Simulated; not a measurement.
# Tl4Fe4, r2SCAN: a self-consistent calculation at fixed positions

Program: an electronic-structure code (development build), plane waves with its own PAW datasets. The cell is disordered. It was generated, and needn't be a real material.

## Input

Lengths are in Å, energies in eV and positions fractional. Keys for the starting density, mixing and convergence are left out.

```yaml
crystal:
  lattice:
    - [5.721068, 0.469905, 0.370499]
    - [0.885681, 5.599652, 0.905282]
    - [-0.620806, -0.665428, 5.80308]
  atoms:
    - { symbol: Tl, position: [0.255642, 0.514045, 0.283723] }
    - { symbol: Tl, position: [0.610736, 0.651676, 0.580998] }
    - { symbol: Tl, position: [0.010228, 0.129089, 0.257202] }
    - { symbol: Tl, position: [0.377336, 0.898006, 0.97547] }
    - { symbol: Fe, position: [0.036327, 0.827277, 0.623622] }
    - { symbol: Fe, position: [0.623797, 0.383039, 0.994064] }
    - { symbol: Fe, position: [0.229219, 0.344023, 0.730596] }
    - { symbol: Fe, position: [0.864469, 0.747524, 0.020349] }
kpoints:
  mp_grid: { grid: [3, 3, 3], shift: [0.5, 0.0, 0.5] }
magnetization:
  spin_polarized: false
scf:
  occupations: { method: fermi_dirac }
  lower_state_search: "off"
hamiltonian:
  pseudopotentials: { kind: paw }
  xc: r2scan
basis:
  ecutwfc: 500
```

## Result

- Free energy: -63763.5710 eV per cell, -7970.4464 eV per atom (its zero depends on the PAW datasets)
- Energy extrapolated to zero smearing: -63763.2315 eV per cell
- Valence electrons: 116
- k-points at the start of the run: 14
- Spin: not polarised

Electrons near each atom are the smooth valence density's integral over a sphere (radii in Å: Tl 1.40, Fe 1.40). The spheres may overlap, only waves up to 11 Å⁻¹ are summed, and the values aren't ionic charges.

| Atom | Electrons |
|---|---|
| Tl 1 | 11.43 |
| Tl 2 | 11.28 |
| Tl 3 | 11.37 |
| Tl 4 | 11.39 |
| Fe 5 | 15.24 |
| Fe 6 | 15.23 |
| Fe 7 | 15.09 |
| Fe 8 | 15.25 |

Long-wave Fourier components of the smooth valence density, as its integral over the cell times exp(-iG·r), in electrons:

| h k l | d, Å | Re | Im |
|---|---|---|---|
| 0 0 1 | 5.861 | 15.3 | 8.86 |
| 1 0 0 | 5.570 | 9.55 | -8.40 |
| 0 1 0 | 5.564 | -13.1 | 13.7 |
| 1 1 0 | 4.530 | 5.00 | 7.79 |
| 1 0 -1 | 4.163 | -15.7 | 17.4 |
| 0 1 1 | 4.124 | -5.73 | -5.87 |
| 0 1 -1 | 3.952 | 4.99 | -1.50 |
| 1 0 1 | 3.922 | -5.80 | 9.86 |
| 1 1 -1 | 3.608 | 1.62 | 8.18 |
| 1 1 1 | 3.561 | -6.85 | -12.6 |
| 1 -1 0 | 3.527 | 27.7 | -10.0 |
| 1 -1 -1 | 3.113 | -18.0 | -23.6 |
| 1 -1 1 | 2.939 | 3.74 | -8.92 |
| 0 0 2 | 2.930 | 8.60 | -16.2 |

This state isn't known to be the ground state.
